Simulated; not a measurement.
# Fe2Ni2O6, PBE +U: a self-consistent calculation at fixed positions

Program: an electronic-structure code (development build), plane waves with its own PAW datasets. The cell is a known structure type with other elements put in, at an estimated volume. It was generated, and needn't be a real material.

## Input

Lengths are in Å, energies in eV and positions fractional. Keys for the starting density, mixing and convergence are left out.

```yaml
crystal:
  lattice:
    - [2.52605311, 4.37524915, 0.0]
    - [-2.52605311, 4.37524915, 0.0]
    - [0.0, -2.91683344, 4.52295648]
  atoms:
    - { symbol: Fe, position: [0.2871, 0.2871, 0.8613], spin: 4.0 }
    - { symbol: Fe, position: [0.7871, 0.7871, 0.3613], spin: -4.0 }
    - { symbol: Ni, position: [0.0, 0.0, 0.0], spin: 2.0 }
    - { symbol: Ni, position: [0.5, 0.5, 0.5], spin: -2.0 }
    - { symbol: O, position: [0.109, 0.3638, 0.1923] }
    - { symbol: O, position: [0.7195, 0.109, 0.1923] }
    - { symbol: O, position: [0.3638, 0.7195, 0.1923] }
    - { symbol: O, position: [0.2195, 0.8638, 0.6923] }
    - { symbol: O, position: [0.8638, 0.609, 0.6923] }
    - { symbol: O, position: [0.609, 0.2195, 0.6923] }
kpoints:
  mp_grid: { grid: [4, 4, 4], shift: [0.0, 0.0, 0.0] }
magnetization:
  spin_polarized: true
scf:
  occupations: { method: fermi_dirac }
hamiltonian:
  pseudopotentials: { kind: paw }
  xc: pbe
  hubbard:
    projectors: all-electron-ortho-atomic
    sites:
      - { species: Fe, l: d, u_eff: 3.29 }
      - { species: Ni, l: d, u_eff: 1.97 }
      - { species: O, l: p, u_eff: 6.06 }
basis:
  ecutwfc: 420
```

## Result

- Free energy: -24021.3043 eV per cell, -2402.1304 eV per atom (its zero depends on the PAW datasets)
- Energy extrapolated to zero smearing: -24021.2747 eV per cell
- Valence electrons: 104
- k-points at the start of the run: 14
- Spin: collinear
- Total spin moment of the cell: about -2.0 μB

Electrons near each atom are the smooth valence density's integral over a sphere (radii in Å: Fe 1.40, Ni 1.38, O 0.95). The spheres may overlap, only waves up to 11 Å⁻¹ are summed, and the values aren't ionic charges. The spin moments are the program's own, from other spheres that don't overlap.

| Atom | Electrons | Spin moment, μB |
|---|---|---|
| Fe 1 | 15.25 | 4.04 |
| Fe 2 | 15.24 | -4.05 |
| Ni 3 | 18.35 | -0.99 |
| Ni 4 | 18.36 | -1.02 |
| O 5 | 5.75 | 0.02 |
| O 6 | 5.75 | 0.02 |
| O 7 | 5.75 | 0.02 |
| O 8 | 5.76 | 0.02 |
| O 9 | 5.76 | 0.02 |
| O 10 | 5.76 | 0.02 |

Long-wave Fourier components of the smooth valence density, as its integral over the cell times exp(-iG·r), in electrons:

| h k l | d, Å | Re | Im |
|---|---|---|---|
| 0 0 1 | 4.523 | -0.01 | 0.03 |
| 1 0 -1 | 3.677 | 10.8 | -13.0 |
| 0 1 -1 | 3.677 | 10.8 | -13.0 |
| 1 1 0 | 3.677 | 10.8 | 13.0 |
| 0 1 1 | 2.681 | 34.1 | -17.3 |
| 1 0 1 | 2.681 | 34.1 | -17.3 |
| 1 1 -2 | 2.681 | 34.1 | 17.3 |
| 1 -1 0 | 2.526 | 33.1 | -0.01 |
| 2 1 -1 | 2.526 | 33.1 | 0.01 |
| 1 2 -1 | 2.526 | 33.1 | -0.01 |
| 0 0 2 | 2.261 | 3.73 | 4.08 |
| 1 2 -2 | 2.205 | -15.7 | 5.96 |
| 1 -1 1 | 2.205 | 15.7 | 5.95 |
| 1 -1 -1 | 2.205 | -15.7 | 5.96 |

This state isn't known to be the ground state.
